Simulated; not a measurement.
# Ga4La2Au2, a composed functional: a self-consistent calculation at fixed positions

Program: an electronic-structure code (development build), plane waves with its own PAW datasets. The cell is a known structure type with other elements put in, then strained and with its atoms displaced. It was generated, and needn't be a real material.

## Input

Lengths are in Å, energies in eV and positions fractional. Keys for the starting density, mixing and convergence are left out.

```yaml
crystal:
  lattice:
    - [4.213332, 0.032339, -0.013628]
    - [0.032339, 4.222574, -0.092725]
    - [-0.029289, -0.19929, 8.818222]
  atoms:
    - { symbol: Ga, position: [0.223737, 0.207243, 0.819725] }
    - { symbol: Ga, position: [0.778735, 0.81384, 0.18176] }
    - { symbol: La, position: [0.731753, 0.868742, 0.786253] }
    - { symbol: La, position: [0.198034, 0.245662, 0.26505] }
    - { symbol: Ga, position: [0.756465, 0.260759, 0.487154] }
    - { symbol: Ga, position: [0.217627, 0.728031, 0.486626] }
    - { symbol: Au, position: [0.764527, 0.287116, 0.029966] }
    - { symbol: Au, position: [0.216671, 0.733209, 0.988622] }
kpoints:
  mp_grid: { grid: [3, 3, 1], shift: [0, 0, 0] }
magnetization:
  spin_polarized: false
scf:
  occupations: { method: cold, width: 0.0157 }
hamiltonian:
  pseudopotentials: { kind: paw }
  xc:
    exchange: pbe
    correlation: pbe
    exx: { coeff: 0.351, omega: 0.276 }
basis:
  ecutwfc: 420
```

## Result

The hybrid ran on the mesh above. Its free energy and density were then corrected to a 4×4×2 mesh, by adding the change that a PBE run showed between the two meshes.

- Free energy: -53952.6444 eV per cell, -6744.0806 eV per atom (its zero depends on the PAW datasets)
- Valence electrons: 112
- k-points at the start of the run: 5
- Spin: not polarised

Electrons near each atom are the smooth valence density's integral over a sphere (radii in Å: Ga 1.40, La 1.40, Au 1.40). The spheres may overlap, only waves up to 11 Å⁻¹ are summed, and the values aren't ionic charges.

| Atom | Electrons |
|---|---|
| Ga 1 | 12.45 |
| Ga 2 | 12.45 |
| La 3 | 8.56 |
| La 4 | 8.53 |
| Ga 5 | 11.98 |
| Ga 6 | 11.94 |
| Au 7 | 18.32 |
| Au 8 | 18.27 |

Long-wave Fourier components of the smooth valence density, as its integral over the cell times exp(-iG·r), in electrons:

| h k l | d, Å | Re | Im |
|---|---|---|---|
| 0 0 1 | 8.812 | 22.4 | -4.38 |
| 0 0 2 | 4.406 | 23.6 | 4.58 |
| 0 1 0 | 4.219 | 4.37 | -1.98 |
| 1 0 0 | 4.213 | 12.0 | 0.68 |
| 0 1 -1 | 3.873 | -3.02 | -1.34 |
| 1 0 -1 | 3.810 | -8.26 | 4.39 |
| 1 0 1 | 3.792 | 13.9 | -1.32 |
| 0 1 1 | 3.741 | 5.57 | 4.85 |
| 0 1 -2 | 3.117 | -18.9 | 1.44 |
| 1 0 -2 | 3.054 | -15.9 | -0.56 |
| 1 0 2 | 3.036 | 21.3 | 0.03 |
| 1 1 0 | 3.004 | 17.1 | 4.08 |
| 0 1 2 | 2.982 | -5.48 | 3.10 |
| 1 -1 0 | 2.959 | -16.9 | 1.43 |

This state isn't known to be the ground state.
